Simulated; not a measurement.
# Zr2N2, PBE: a self-consistent calculation at fixed positions

Program: an electronic-structure code (development build), plane waves with its own PAW datasets. The cell is strained, with displaced atoms. It was generated, and needn't be a real material.

## Input

Lengths are in Å, energies in eV and positions fractional. Keys for the starting density, mixing and convergence are left out.

```yaml
crystal:
  lattice:
    - [-2.274564, 4.585113, 2.273448]
    - [2.297484, -0.009453, 2.315273]
    - [2.303262, 2.314521, -0.015231]
  atoms:
    - { symbol: Zr, position: [0.965039, 0.091555, 0.993371] }
    - { symbol: Zr, position: [0.483839, 0.578191, 0.938855] }
    - { symbol: "N", position: [0.254201, 0.787342, 0.497724] }
    - { symbol: "N", position: [0.752539, 0.175757, 0.495486] }
kpoints:
  mp_grid: { grid: [4, 6, 7], shift: [0.5, 0.0, 0.5] }
magnetization:
  spin_polarized: false
scf:
  occupations: { method: fermi_dirac }
  lower_state_search: "off"
hamiltonian:
  pseudopotentials: { kind: paw }
  xc: pbe
basis:
  ecutwfc: 420
```

## Result

- Free energy: -9140.5925 eV per cell, -2285.1481 eV per atom (its zero depends on the PAW datasets)
- Energy extrapolated to zero smearing: -9140.5637 eV per cell
- Valence electrons: 34
- k-points at the start of the run: 84
- Spin: not polarised

Electrons near each atom are the smooth valence density's integral over a sphere (radii in Å: Zr 1.40, N 1.02). The spheres may overlap, only waves up to 11 Å⁻¹ are summed, and the values aren't ionic charges.

| Atom | Electrons |
|---|---|
| Zr 1 | 10.66 |
| Zr 2 | 10.53 |
| N 3 | 4.95 |
| N 4 | 5.18 |

Long-wave Fourier components of the smooth valence density, as its integral over the cell times exp(-iG·r), in electrons:

| h k l | d, Å | Re | Im |
|---|---|---|---|
| 1 0 0 | 5.276 | -0.22 | 1.07 |
| 0 1 0 | 2.798 | 2.02 | -0.14 |
| 1 0 1 | 2.797 | 0.53 | -1.17 |
| 0 1 1 | 2.774 | -3.01 | -2.51 |
| 0 0 1 | 2.679 | 3.67 | 2.03 |
| 1 -1 0 | 2.670 | 2.08 | 7.43 |
| 1 1 1 | 2.656 | 4.23 | -2.32 |
| 2 0 0 | 2.638 | 3.38 | 3.48 |
| 1 1 0 | 2.312 | 12.7 | -2.54 |
| 2 0 1 | 2.306 | 12.4 | 4.08 |
| 1 -1 -1 | 2.295 | 11.8 | 2.84 |
| 1 0 -1 | 2.119 | 0.04 | 1.58 |
| 2 -1 0 | 2.110 | -2.39 | 0.94 |
| 2 1 1 | 2.106 | 1.73 | -0.56 |

This state isn't known to be the ground state.
